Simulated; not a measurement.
# TlIn, PBEsol: a self-consistent calculation at fixed positions

Program: an electronic-structure code (development build), plane waves with its own PAW datasets. The cell is a known structure type with other elements put in, then strained and with its atoms displaced. It was generated, and needn't be a real material.

## Input

Lengths are in Å, energies in eV and positions fractional. Keys for the starting density, mixing and convergence are left out.

```yaml
crystal:
  lattice:
    - [3.819115, -0.008613, 0.023728]
    - [-0.008613, 3.799306, 0.000881]
    - [0.023728, 0.000881, 3.804347]
  atoms:
    - { symbol: Tl, position: [0.982763, 0.998429, 0.953756] }
    - { symbol: In, position: [0.530093, 0.481014, 0.471506] }
kpoints:
  mp_grid: { grid: [5, 5, 5], shift: [0.0, 0.0, 0.0] }
magnetization:
  spin_polarized: false
scf:
  occupations: { method: fermi_dirac, width: 0.0356 }
  lower_state_search: "off"
hamiltonian:
  pseudopotentials: { kind: paw }
  xc: pbesol
basis:
  ecutwfc: 420
```

## Result

- Free energy: -16820.8025 eV per cell, -8410.4013 eV per atom (its zero depends on the PAW datasets)
- Energy extrapolated to zero smearing: -16820.7927 eV per cell
- Valence electrons: 26
- k-points at the start of the run: 63
- Spin: not polarised

Electrons near each atom are the smooth valence density's integral over a sphere (radii in Å: Tl 1.40, In 1.40). The spheres may overlap, only waves up to 11 Å⁻¹ are summed, and the values aren't ionic charges.

| Atom | Electrons |
|---|---|
| Tl 1 | 11.27 |
| In 2 | 11.36 |

Long-wave Fourier components of the smooth valence density, as its integral over the cell times exp(-iG·r), in electrons:

| h k l | d, Å | Re | Im |
|---|---|---|---|
| 1 0 0 | 3.819 | -0.33 | 2.61 |
| 0 0 1 | 3.804 | -0.66 | 0.84 |
| 0 1 0 | 3.799 | -0.39 | -0.98 |
| 1 0 1 | 2.712 | 12.5 | 2.31 |
| 1 -1 0 | 2.700 | 12.5 | -1.47 |
| 0 1 1 | 2.689 | 12.3 | 3.78 |
| 0 1 -1 | 2.688 | 12.6 | -2.08 |
| 1 1 0 | 2.687 | 12.8 | 0.24 |
| 1 0 -1 | 2.679 | 12.2 | -3.52 |
| 1 -1 1 | 2.210 | -1.18 | 2.42 |
| 1 1 1 | 2.204 | -1.23 | 1.20 |
| 1 -1 -1 | 2.193 | -0.35 | 1.66 |
| 1 1 -1 | 2.186 | -0.80 | 0.55 |
| 2 0 0 | 1.909 | 7.49 | -0.89 |

This state isn't known to be the ground state.
